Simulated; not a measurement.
# Cs4Pd8F20, r2SCAN +U: a self-consistent calculation at fixed positions

Program: an electronic-structure code (development build), plane waves with its own PAW datasets. The cell is a slab in vacuum. It was generated, and needn't be a real material.

## Input

Lengths are in Å, energies in eV and positions fractional. Keys for the starting density, mixing and convergence are left out.

```yaml
crystal:
  lattice:
    - [7.539526, 0.0, 0.0]
    - [1.394982, 10.321404, 0.0]
    - [0.0, 0.0, 15.83302]
  atoms:
    - { symbol: Cs, position: [0.116203, 0.514434, 0.17125] }
    - { symbol: Cs, position: [0.56043, 0.090739, 0.412063] }
    - { symbol: Cs, position: [0.584751, 0.787652, 0.184771] }
    - { symbol: Cs, position: [0.053364, 0.321852, 0.416551] }
    - { symbol: Pd, position: [0.087285, 0.898491, 0.055347] }
    - { symbol: Pd, position: [0.600532, 0.433491, 0.291373] }
    - { symbol: Pd, position: [0.333771, 0.162025, 0.168986] }
    - { symbol: Pd, position: [0.797339, 0.722299, 0.416562] }
    - { symbol: Pd, position: [0.843887, 0.162435, 0.185748] }
    - { symbol: Pd, position: [0.328652, 0.708792, 0.408566] }
    - { symbol: Pd, position: [0.621401, 0.381993, 0.061417] }
    - { symbol: Pd, position: [0.059381, 0.925746, 0.299455] }
    - { symbol: F, position: [0.313608, 0.025321, 0.075939] }
    - { symbol: F, position: [0.810548, 0.57468, 0.307012] }
    - { symbol: F, position: [0.922489, 0.748958, 0.04232] }
    - { symbol: F, position: [0.388054, 0.322109, 0.278423] }
    - { symbol: F, position: [0.566691, 0.491085, 0.173161] }
    - { symbol: F, position: [0.022883, 0.037068, 0.401081] }
    - { symbol: F, position: [0.627624, 0.07356, 0.200501] }
    - { symbol: F, position: [0.087788, 0.645626, 0.431074] }
    - { symbol: F, position: [0.904193, 0.048636, 0.071776] }
    - { symbol: F, position: [0.385973, 0.60059, 0.297636] }
    - { symbol: F, position: [0.835392, 0.469915, 0.036688] }
    - { symbol: F, position: [0.319769, 0.011141, 0.266359] }
    - { symbol: F, position: [0.132433, 0.82894, 0.197948] }
    - { symbol: F, position: [0.605659, 0.386136, 0.43248] }
    - { symbol: F, position: [0.064391, 0.259758, 0.159826] }
    - { symbol: F, position: [0.53367, 0.78588, 0.40263] }
    - { symbol: F, position: [0.324964, 0.729787, 0.045119] }
    - { symbol: F, position: [0.786817, 0.270526, 0.270268] }
    - { symbol: F, position: [0.382726, 0.290749, 0.084451] }
    - { symbol: F, position: [0.873276, 0.872183, 0.306075] }
kpoints:
  mp_grid: { grid: [3, 2, 1], shift: [0.5, 0.5, 0.0] }
magnetization:
  spin_polarized: false
scf:
  occupations: { method: gaussian, width: 0.0484 }
  lower_state_search: "off"
hamiltonian:
  pseudopotentials: { kind: paw }
  xc: r2scan
  hubbard:
    projectors: all-electron-ortho-atomic
    sites: [{ species: Pd, l: d, u: 1.44, j: 0.52 }]
basis:
  ecutwfc: 500
```

## Result

- Free energy: -94807.9444 eV per cell, -2962.7483 eV per atom (its zero depends on the PAW datasets)
- Energy extrapolated to zero smearing: -94807.9247 eV per cell
- Valence electrons: 320
- k-points at the start of the run: 3
- Spin: not polarised

Electrons near each atom are the smooth valence density's integral over a sphere (radii in Å: Cs 1.40, Pd 1.40, F 0.96). The spheres may overlap, only waves up to 11 Å⁻¹ are summed, and the values aren't ionic charges.

| Atom | Electrons |
|---|---|
| Cs 1 | 6.69 |
| Cs 2 | 6.66 |
| Cs 3 | 6.68 |
| Cs 4 | 6.66 |
| Pd 5 | 16.85 |
| Pd 6 | 17.03 |
| Pd 7 | 16.99 |
| Pd 8 | 16.96 |
| Pd 9 | 17.59 |
| Pd 10 | 17.34 |
| Pd 11 | 16.96 |
| Pd 12 | 18.52 |
| F 13 | 6.63 |
| F 14 | 6.63 |
| F 15 | 6.59 |
| F 16 | 6.65 |
| F 17 | 6.69 |
| F 18 | 6.70 |
| F 19 | 6.68 |
| F 20 | 6.68 |
| F 21 | 6.69 |
| F 22 | 6.66 |
| F 23 | 6.63 |
| F 24 | 6.65 |
| F 25 | 6.70 |
| F 26 | 6.62 |
| F 27 | 6.68 |
| F 28 | 6.80 |
| F 29 | 6.59 |
| F 30 | 6.83 |
| F 31 | 6.69 |
| F 32 | 7.05 |

Eigenvalues of the Hubbard occupation matrices (for one spin):

- Pd 5 4d: 0.44 0.83 0.98 0.98 0.99
- Pd 6 4d: 0.54 0.69 0.98 0.99 0.99
- Pd 7 4d: 0.47 0.75 0.98 0.99 0.99
- Pd 8 4d: 0.58 0.95 0.98 0.99 0.99
- Pd 9 4d: 0.42 0.92 0.97 0.98 0.99
- Pd 10 4d: 0.47 0.96 0.98 0.99 0.99
- Pd 11 4d: 0.47 0.95 0.98 0.99 0.99
- Pd 12 4d: 0.40 0.90 0.96 0.98 0.98

Long-wave Fourier components of the smooth valence density, as its integral over the cell times exp(-iG·r), in electrons:

| h k l | d, Å | Re | Im |
|---|---|---|---|
| 0 0 1 | 15.833 | 17.9 | -215 |
| 0 1 0 | 10.321 | 9.28 | 4.16 |
| 0 1 1 | 8.646 | 5.40 | -47.0 |
| 0 1 -1 | 8.646 | 25.6 | -24.7 |
| 0 0 2 | 7.917 | -21.0 | -4.64 |
| 1 0 0 | 7.472 | 1.87 | 6.14 |
| 1 0 1 | 6.757 | 11.6 | -4.66 |
| 1 0 -1 | 6.757 | 3.11 | -12.5 |
| 1 1 0 | 6.478 | 65.8 | -4.10 |
| 0 1 2 | 6.282 | -64.1 | 12.8 |
| 0 1 -2 | 6.282 | 41.5 | 51.8 |
| 1 1 1 | 5.996 | 14.6 | -45.4 |
| 1 1 -1 | 5.996 | 20.6 | 43.3 |
| 1 -1 0 | 5.700 | 26.4 | -59.0 |

This state isn't known to be the ground state.
